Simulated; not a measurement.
# Cd4O6Rb4, a composed functional: a self-consistent calculation at fixed positions

Program: an electronic-structure code (development build), plane waves with its own PAW datasets. The cell is disordered. It was generated, and needn't be a real material.

## Input

Lengths are in Å, energies in eV and positions fractional. Keys for the starting density, mixing and convergence are left out.

```yaml
crystal:
  lattice:
    - [5.651868, 0.72167, 0.359804]
    - [-0.115097, 7.737719, -0.544071]
    - [0.489821, 0.057928, 6.52079]
  atoms:
    - { symbol: Cd, position: [0.246989, 0.233722, 0.573589] }
    - { symbol: Cd, position: [0.630378, 0.852517, 0.834056] }
    - { symbol: Cd, position: [0.657292, 0.521993, 0.570622] }
    - { symbol: Cd, position: [0.637096, 0.243139, 0.327156] }
    - { symbol: O, position: [0.887904, 0.270854, 0.532929] }
    - { symbol: O, position: [0.285676, 0.024696, 0.7733] }
    - { symbol: O, position: [0.049009, 0.47273, 0.496155] }
    - { symbol: O, position: [0.581142, 0.633811, 0.028073] }
    - { symbol: Rb, position: [0.602096, 0.253558, 0.881889] }
    - { symbol: Rb, position: [0.134307, 0.043346, 0.168148] }
    - { symbol: Rb, position: [0.629655, 0.84775, 0.35474] }
    - { symbol: Rb, position: [0.034083, 0.493327, 0.091096] }
    - { symbol: O, position: [0.216219, 0.736217, 0.868674] }
    - { symbol: O, position: [0.063224, 0.659262, 0.67096] }
kpoints:
  mp_grid: { grid: [3, 3, 3], shift: [0.5, 0.5, 0.5] }
magnetization:
  spin_polarized: false
scf:
  occupations: { method: fermi_dirac }
  lower_state_search: "off"
hamiltonian:
  pseudopotentials: { kind: paw }
  xc: { exchange: r2scan, correlation: pbe }
basis:
  ecutwfc: 500
```

## Result

- Free energy: -49577.5958 eV per cell, -3541.2568 eV per atom (its zero depends on the PAW datasets)
- Energy extrapolated to zero smearing: -49577.5124 eV per cell
- Valence electrons: 152
- k-points at the start of the run: 14
- Spin: not polarised

Electrons near each atom are the smooth valence density's integral over a sphere (radii in Å: Cd 1.40, O 0.95, Rb 1.40). The spheres may overlap, only waves up to 11 Å⁻¹ are summed, and the values aren't ionic charges.

| Atom | Electrons |
|---|---|
| Cd 1 | 18.96 |
| Cd 2 | 18.63 |
| Cd 3 | 18.81 |
| Cd 4 | 19.02 |
| O 5 | 5.69 |
| O 6 | 5.54 |
| O 7 | 5.52 |
| O 8 | 5.51 |
| Rb 9 | 7.59 |
| Rb 10 | 7.54 |
| Rb 11 | 7.55 |
| Rb 12 | 7.52 |
| O 13 | 5.39 |
| O 14 | 5.35 |

Long-wave Fourier components of the smooth valence density, as the integral over the cell of the density times exp(-iG·r), in electrons:

| h k l | d, Å | Re | Im |
|---|---|---|---|
| 0 1 0 | 7.690 | -8.91 | -16.0 |
| 0 0 1 | 6.457 | -24.7 | 19.3 |
| 1 0 0 | 5.616 | -22.2 | 17.2 |
| 0 1 -1 | 5.147 | 37.0 | 30.8 |
| 1 1 0 | 4.811 | -18.5 | -15.3 |
| 0 1 1 | 4.765 | -0.97 | 30.5 |
| 1 0 1 | 4.581 | 6.96 | -8.36 |
| 1 -1 0 | 4.302 | 0.47 | -9.71 |
| 1 1 1 | 4.007 | 13.9 | -11.5 |
| 1 0 -1 | 3.961 | -11.5 | 1.51 |
| 1 -1 1 | 3.868 | -12.4 | 24.1 |
| 0 2 0 | 3.845 | -19.9 | -0.47 |
| 1 1 -1 | 3.724 | -5.99 | 25.0 |
| 0 2 -1 | 3.423 | 10.5 | 4.64 |

This state isn't known to be the ground state.
